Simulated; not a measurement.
# BRh3Y, a composed functional: a self-consistent calculation at fixed positions

Program: an electronic-structure code (development build), plane waves with its own PAW datasets. The cell is a known structure type with other elements put in, then strained and with its atoms displaced. It was generated, and needn't be a real material.

## Input

Lengths are in Å, energies in eV and positions fractional. Keys for the starting density, mixing and convergence are left out.

```yaml
crystal:
  lattice:
    - [4.26627, 0.025553, 0.084824]
    - [0.025553, 4.191872, -0.01438]
    - [0.084824, -0.01438, 4.138267]
  atoms:
    - { symbol: B, position: [0.465176, 0.475091, 0.486977] }
    - { symbol: Rh, position: [0.016885, 0.492819, 0.497025] }
    - { symbol: Rh, position: [0.499198, 0.001531, 0.508977] }
    - { symbol: Rh, position: [0.509348, 0.480297, 0.010787] }
    - { symbol: "Y", position: [0.013816, 0.999084, 0.002552] }
kpoints:
  mp_grid: { grid: [3, 3, 3], shift: [0, 0, 0] }
magnetization:
  spin_polarized: false
scf:
  occupations: { method: fermi_dirac }
hamiltonian:
  pseudopotentials: { kind: paw }
  xc: { exchange: pbe, correlation: pbe, exx: { coeff: 0.1 } }
basis:
  ecutwfc: 420
```

## Result

The hybrid ran on the mesh above. Its free energy and density were then corrected to a 4×4×4 mesh, by adding the change that a PBE run showed between the two meshes.

- Free energy: -23219.5582 eV per cell, -4643.9116 eV per atom (its zero depends on the PAW datasets)
- Valence electrons: 65
- k-points at the start of the run: 14
- Spin: not polarised

Electrons near each atom are the smooth valence density's integral over a sphere (radii in Å: B 1.15, Rh 1.40, Y 1.40). The spheres may overlap, only waves up to 11 Å⁻¹ are summed, and the values aren't ionic charges.

| Atom | Electrons |
|---|---|
| B 1 | 3.59 |
| Rh 2 | 16.52 |
| Rh 3 | 16.49 |
| Rh 4 | 16.52 |
| Y 5 | 8.96 |

Long-wave Fourier components of the smooth valence density, as its integral over the cell times exp(-iG·r), in electrons:

| h k l | d, Å | Re | Im |
|---|---|---|---|
| 1 0 0 | 4.263 | -8.15 | -1.80 |
| 0 1 0 | 4.192 | -7.93 | -2.66 |
| 0 0 1 | 4.136 | -8.03 | -0.69 |
| 1 0 1 | 3.030 | -4.16 | 1.68 |
| 1 1 0 | 3.007 | -4.29 | 1.54 |
| 1 -1 0 | 2.971 | -4.24 | -0.86 |
| 0 1 -1 | 2.955 | -3.95 | -2.03 |
| 0 1 1 | 2.933 | -4.17 | 1.08 |
| 1 0 -1 | 2.910 | -4.11 | 1.69 |
| 1 1 1 | 2.460 | 29.5 | -1.82 |
| 1 -1 1 | 2.452 | 29.0 | -4.29 |
| 1 1 -1 | 2.406 | 28.6 | 0.35 |
| 1 -1 -1 | 2.376 | 28.0 | -2.06 |
| 2 0 0 | 2.132 | 25.4 | -2.60 |

This state isn't known to be the ground state.
